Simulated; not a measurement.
# Ba2Ti2O8, a composed functional: a self-consistent calculation at fixed positions

Program: an electronic-structure code (development build), plane waves with its own PAW datasets. The cell is a known structure type with other elements put in, at an estimated volume. It was generated, and needn't be a real material.

## Input

Lengths are in Å, energies in eV and positions fractional. Keys for the starting density, mixing and convergence are left out.

```yaml
crystal:
  lattice:
    - [0.0, 5.613239, 0.0]
    - [5.613239, 0.0, 0.0]
    - [2.806619, 2.806619, -6.447251]
  atoms:
    - { symbol: Ba, position: [0.875, 0.625, 0.75] }
    - { symbol: Ba, position: [0.125, 0.375, 0.25] }
    - { symbol: Ti, position: [0.375, 0.125, 0.75] }
    - { symbol: Ti, position: [0.625, 0.875, 0.25] }
    - { symbol: O, position: [0.18532, 0.27827, 0.90008] }
    - { symbol: O, position: [0.77827, 0.9146, 0.40008] }
    - { symbol: O, position: [0.4146, 0.82165, 0.90008] }
    - { symbol: O, position: [0.32165, 0.68532, 0.40008] }
    - { symbol: O, position: [0.81468, 0.72173, 0.09992] }
    - { symbol: O, position: [0.22173, 0.0854, 0.59992] }
    - { symbol: O, position: [0.5854, 0.17835, 0.09992] }
    - { symbol: O, position: [0.67835, 0.31468, 0.59992] }
kpoints:
  mp_grid: { grid: [4, 4, 3], shift: [0.0, 0.0, 0.5] }
magnetization:
  spin_polarized: false
scf:
  occupations: { method: gaussian, width: 0.162 }
  lower_state_search: "off"
hamiltonian:
  pseudopotentials: { kind: paw }
  xc:
    exchange: { pbe: { weight: 1.0, kappa: 1.052, mu: 0.1777 } }
    correlation: pbesol
basis:
  ecutwfc: 420
```

## Result

- Free energy: -21360.8597 eV per cell, -1780.0716 eV per atom (its zero depends on the PAW datasets)
- Energy extrapolated to zero smearing: -21360.7116 eV per cell
- Valence electrons: 92
- k-points at the start of the run: 26
- Spin: not polarised

Electrons near each atom are the smooth valence density's integral over a sphere (radii in Å: Ba 1.40, Ti 1.40, O 0.95). The spheres may overlap, only waves up to 11 Å⁻¹ are summed, and the values aren't ionic charges.

| Atom | Electrons |
|---|---|
| Ba 1 | 7.34 |
| Ba 2 | 7.34 |
| Ti 3 | 13.60 |
| Ti 4 | 13.60 |
| O 5 | 5.61 |
| O 6 | 5.61 |
| O 7 | 5.61 |
| O 8 | 5.61 |
| O 9 | 5.61 |
| O 10 | 5.61 |
| O 11 | 5.61 |
| O 12 | 5.61 |

Long-wave Fourier components of the smooth valence density, as its integral over the cell times exp(-iG·r), in electrons:

| h k l | d, Å | Re | Im |
|---|---|---|---|
| 0 1 0 | 5.147 | 12.4 | 0.00 |
| 0 1 1 | 5.147 | 12.4 | 0.00 |
| 1 0 0 | 5.147 | -12.4 | 0.00 |
| 1 0 1 | 5.147 | 12.4 | 0.00 |
| 0 1 2 | 3.413 | -15.4 | 0.00 |
| 0 1 -1 | 3.413 | -15.4 | 0.00 |
| 1 0 2 | 3.413 | 15.4 | 0.00 |
| 1 0 -1 | 3.413 | -15.4 | 0.00 |
| 1 1 0 | 3.380 | -26.5 | 0.00 |
| 1 1 2 | 3.380 | 26.5 | 0.00 |
| 1 -1 1 | 3.380 | 26.5 | 0.00 |
| 1 -1 -1 | 3.380 | -26.5 | 0.00 |
| 0 0 2 | 3.224 | -11.5 | 0.00 |
| 0 2 1 | 2.807 | 5.68 | 0.00 |

This state isn't known to be the ground state.
